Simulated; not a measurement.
# YbSn2Bi2, r2SCAN: a self-consistent calculation at fixed positions

Program: an electronic-structure code (development build), plane waves with its own PAW datasets. The cell is a known structure type with other elements put in, at an estimated volume. It was generated, and needn't be a real material.

## Input

Lengths are in Å, energies in eV and positions fractional. Keys for the starting density, mixing and convergence are left out.

```yaml
crystal:
  lattice:
    - [2.46283, 4.265743, 0.0]
    - [-2.46283, 4.265743, 0.0]
    - [0.0, 0.0, 8.315714]
  atoms:
    - { symbol: Yb, position: [0.0, 0.0, 0.0] }
    - { symbol: Sn, position: [0.3333, 0.3334, 0.74154] }
    - { symbol: Sn, position: [0.6667, 0.6666, 0.25846] }
    - { symbol: Bi, position: [0.3333, 0.3334, 0.368] }
    - { symbol: Bi, position: [0.6667, 0.6666, 0.632] }
kpoints:
  mp_grid: { grid: [4, 4, 2], shift: [0.0, 0.0, 0.5] }
magnetization:
  spin_polarized: false
scf:
  occupations: { method: gaussian, width: 0.2191 }
  lower_state_search: standard
hamiltonian:
  pseudopotentials: { kind: paw }
  xc: r2scan
basis:
  ecutwfc: 500
```

## Result

- Free energy: -50705.1409 eV per cell, -10141.0282 eV per atom (its zero depends on the PAW datasets)
- Energy extrapolated to zero smearing: -50705.0936 eV per cell
- Valence electrons: 82
- k-points at the start of the run: 10
- Spin: not polarised

Electrons near each atom are the smooth valence density's integral over a sphere (radii in Å: Yb 1.40, Sn 1.40, Bi 1.40). The spheres may overlap, only waves up to 11 Å⁻¹ are summed, and the values aren't ionic charges.

| Atom | Electrons |
|---|---|
| Yb 1 | 21.90 |
| Sn 2 | 12.26 |
| Sn 3 | 12.26 |
| Bi 4 | 12.86 |
| Bi 5 | 12.86 |

Long-wave Fourier components of the smooth valence density, as its integral over the cell times exp(-iG·r), in electrons:

| h k l | d, Å | Re | Im |
|---|---|---|---|
| 0 0 1 | 8.316 | 2.74 | 0.00 |
| 0 1 0 | 4.266 | -1.74 | 0.00 |
| 1 1 0 | 4.266 | -1.72 | 0.00 |
| 1 0 0 | 4.266 | -1.72 | 0.00 |
| 0 0 2 | 4.158 | -3.19 | 0.00 |
| 0 1 1 | 3.796 | 29.9 | 0.00 |
| 0 1 -1 | 3.796 | 21.2 | 0.00 |
| 1 1 1 | 3.796 | 21.2 | 0.00 |
| 1 1 -1 | 3.796 | 29.8 | 0.00 |
| 1 0 1 | 3.796 | 29.8 | 0.00 |
| 1 0 -1 | 3.796 | 21.2 | 0.00 |
| 0 1 2 | 2.978 | 37.2 | 0.00 |
| 0 1 -2 | 2.978 | 13.1 | 0.00 |
| 1 1 2 | 2.978 | 13.0 | 0.00 |

This state isn't known to be the ground state.
